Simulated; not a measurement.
# Cs4Si2, PBE with spin-orbit coupling: a self-consistent calculation at fixed positions

Program: an electronic-structure code (development build), plane waves with its own PAW datasets. The cell is a known structure type with other elements put in, at an estimated volume. It was generated, and needn't be a real material.

## Input

Lengths are in Å, energies in eV and positions fractional. Keys for the starting density, mixing and convergence are left out.

```yaml
crystal:
  lattice:
    - [0.0, 6.810849, 0.0]
    - [6.810849, 0.0, 0.0]
    - [3.405425, 3.405425, -5.477582]
  atoms:
    - { symbol: Cs, position: [0.375, 0.3522, 0.75] }
    - { symbol: Cs, position: [0.6478, 0.125, 0.25] }
    - { symbol: Cs, position: [0.875, 0.8978, 0.75] }
    - { symbol: Cs, position: [0.1022, 0.625, 0.25] }
    - { symbol: Si, position: [0.0, 0.0, 0.0] }
    - { symbol: Si, position: [0.75, 0.25, 0.5] }
kpoints:
  mp_grid: { grid: [3, 3, 4], shift: [0.0, 0.0, 0.5] }
magnetization:
  noncollinear: true
  spin_orbit: true
scf:
  occupations: { method: fermi_dirac }
hamiltonian:
  pseudopotentials: { kind: paw_fr }
  xc: pbe
basis:
  ecutwfc: 420
```

## Result

- Free energy: -23961.2124 eV per cell, -3993.5354 eV per atom (its zero depends on the PAW datasets)
- Energy extrapolated to zero smearing: -23961.1294 eV per cell
- Valence electrons: 44
- k-points at the start of the run: 12
- Spin: spinor wavefunctions, with every site's spin moment under 0.01 μB

Electrons near each atom are the smooth valence density's integral over a sphere (radii in Å: Cs 1.40, Si 1.40). The spheres may overlap, only waves up to 11 Å⁻¹ are summed, and the values aren't ionic charges.

| Atom | Electrons |
|---|---|
| Cs 1 | 6.81 |
| Cs 2 | 6.81 |
| Cs 3 | 6.81 |
| Cs 4 | 6.81 |
| Si 5 | 3.41 |
| Si 6 | 3.41 |

Long-wave Fourier components of the smooth valence density, as its integral over the cell times exp(-iG·r), in electrons:

| h k l | d, Å | Re | Im |
|---|---|---|---|
| 0 1 1 | 5.784 | 4.45 | 4.45 |
| 0 1 0 | 5.784 | 4.45 | -4.45 |
| 1 0 0 | 5.784 | 4.45 | 4.45 |
| 1 0 1 | 5.784 | 4.45 | -4.45 |
| 1 1 2 | 3.617 | 3.45 | -16.0 |
| 1 1 0 | 3.617 | 3.45 | 16.0 |
| 1 -1 1 | 3.617 | 3.45 | 16.0 |
| 1 -1 -1 | 3.617 | 3.45 | -16.0 |
| 0 2 1 | 3.405 | -11.6 | 0.00 |
| 2 0 1 | 3.405 | -11.6 | 0.00 |
| 1 0 -1 | 3.218 | 0.67 | -0.67 |
| 0 1 2 | 3.218 | 0.67 | -0.67 |
| 0 1 -1 | 3.218 | 0.67 | 0.67 |
| 1 0 2 | 3.218 | 0.67 | 0.67 |

This state isn't known to be the ground state.
